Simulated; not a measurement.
# Au5Eu, PBE: a self-consistent calculation at fixed positions

Program: an electronic-structure code (development build), plane waves with its own PAW datasets. The cell is a known structure type with other elements put in, then strained and with its atoms displaced. It was generated, and needn't be a real material.

## Input

Lengths are in Å, energies in eV and positions fractional. Keys for the starting density, mixing and convergence are left out.

```yaml
crystal:
  lattice:
    - [2.622672, 4.649809, -0.010509]
    - [-2.749214, 4.722868, -0.018208]
    - [0.006151, -0.013247, 4.412908]
  atoms:
    - { symbol: Au, position: [0.296979, 0.320527, 0.01619] }
    - { symbol: Au, position: [0.645133, 0.635744, 0.962904] }
    - { symbol: Eu, position: [0.974945, 0.023836, 0.025669] }
    - { symbol: Au, position: [0.509812, 0.499777, 0.472442] }
    - { symbol: Au, position: [0.514489, 0.054326, 0.519447] }
    - { symbol: Au, position: [0.994154, 0.519468, 0.506645] }
kpoints:
  mp_grid: { grid: [4, 4, 4], shift: [0.5, 0.0, 0.0] }
magnetization:
  spin_polarized: false
scf:
  occupations: { method: fermi_dirac }
  lower_state_search: "off"
hamiltonian:
  pseudopotentials: { kind: paw }
  xc: pbe
basis:
  ecutwfc: 420
```

## Result

- Free energy: -74506.7343 eV per cell, -12417.7890 eV per atom (its zero depends on the PAW datasets)
- Energy extrapolated to zero smearing: -74506.2600 eV per cell
- Valence electrons: 112
- k-points at the start of the run: 32
- Spin: not polarised

Electrons near each atom are the smooth valence density's integral over a sphere (radii in Å: Au 1.40, Eu 1.40). The spheres may overlap, only waves up to 11 Å⁻¹ are summed, and the values aren't ionic charges.

| Atom | Electrons |
|---|---|
| Au 1 | 18.20 |
| Au 2 | 18.14 |
| Eu 3 | 14.75 |
| Au 4 | 18.27 |
| Au 5 | 18.22 |
| Au 6 | 18.18 |

Long-wave Fourier components of the smooth valence density, as the integral over the cell of the density times exp(-iG·r), in electrons:

| h k l | d, Å | Re | Im |
|---|---|---|---|
| 0 1 0 | 4.715 | -20.1 | -7.58 |
| 1 1 0 | 4.685 | -15.4 | 2.19 |
| 1 0 0 | 4.606 | -16.4 | 2.41 |
| 0 0 1 | 4.413 | -2.67 | -0.22 |
| 0 1 -1 | 3.231 | 12.8 | -1.05 |
| 1 1 -1 | 3.222 | 7.11 | -3.71 |
| 0 1 1 | 3.213 | 6.55 | -0.88 |
| 1 1 1 | 3.203 | 12.8 | -14.2 |
| 1 0 -1 | 3.187 | 14.2 | -1.16 |
| 1 0 1 | 3.185 | 7.74 | -4.86 |
| 1 2 0 | 2.732 | 19.9 | 14.1 |
| 1 -1 0 | 2.685 | 19.0 | -1.38 |
| 2 1 0 | 2.669 | 14.9 | 8.03 |
| 0 2 0 | 2.357 | 24.9 | -12.0 |

This state isn't known to be the ground state. Spin polarisation was switched off, and a magnetic state may lie much lower.
